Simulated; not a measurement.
# Ni2TiIn, PBE0: a self-consistent calculation at fixed positions

Program: an electronic-structure code (development build), plane waves with its own PAW datasets. The cell is a known structure type with other elements put in, at an estimated volume. It was generated, and needn't be a real material.

## Input

Lengths are in Å, energies in eV and positions fractional. Keys for the starting density, mixing and convergence are left out.

```yaml
crystal:
  lattice:
    - [0.0, 3.050042, 3.050042]
    - [3.050042, 0.0, 3.050042]
    - [3.050042, 3.050042, 0.0]
  atoms:
    - { symbol: Ni, position: [0.25, 0.25, 0.25] }
    - { symbol: Ni, position: [0.75, 0.75, 0.75] }
    - { symbol: Ti, position: [0.5, 0.5, 0.5] }
    - { symbol: In, position: [0.0, 0.0, 0.0] }
kpoints:
  mp_grid: { grid: [3, 3, 3], shift: [0, 0, 0] }
magnetization:
  spin_polarized: false
scf:
  occupations: { method: fermi_dirac }
hamiltonian:
  pseudopotentials: { kind: paw }
  xc: pbe0
basis:
  ecutwfc: 420
```

## Result

The hybrid ran on the mesh above. Its free energy and density were then corrected to a 5×5×5 mesh, by adding the change that a PBE run showed between the two meshes.

- Free energy: -19777.1309 eV per cell, -4944.2827 eV per atom (its zero depends on the PAW datasets)
- Valence electrons: 61
- k-points at the start of the run: 4
- Spin: not polarised

Electrons near each atom are the smooth valence density's integral over a sphere (radii in Å: Ni 1.38, Ti 1.40, In 1.40). The spheres may overlap, only waves up to 11 Å⁻¹ are summed, and the values aren't ionic charges.

| Atom | Electrons |
|---|---|
| Ni 1 | 17.80 |
| Ni 2 | 17.80 |
| Ti 3 | 10.88 |
| In 4 | 11.88 |

Long-wave Fourier components of the smooth valence density, as its integral over the cell times exp(-iG·r), in electrons:

| h k l | d, Å | Re | Im |
|---|---|---|---|
| 0 0 1 | 3.522 | 0.54 | 0.00 |
| 0 1 0 | 3.522 | 0.54 | 0.00 |
| 1 0 0 | 3.522 | 0.54 | 0.00 |
| 1 1 1 | 3.522 | 0.54 | 0.00 |
| 0 1 1 | 3.050 | -12.7 | 0.00 |
| 1 0 1 | 3.050 | -12.7 | 0.00 |
| 1 1 0 | 3.050 | -12.7 | 0.00 |
| 0 1 -1 | 2.157 | 32.7 | 0.00 |
| 1 0 -1 | 2.157 | 32.7 | 0.00 |
| 1 1 2 | 2.157 | 32.7 | 0.00 |
| 1 2 1 | 2.157 | 32.7 | 0.00 |
| 1 -1 0 | 2.157 | 32.7 | 0.00 |
| 2 1 1 | 2.157 | 32.7 | 0.00 |
| 0 1 2 | 1.839 | -0.05 | 0.00 |

This state isn't known to be the ground state.
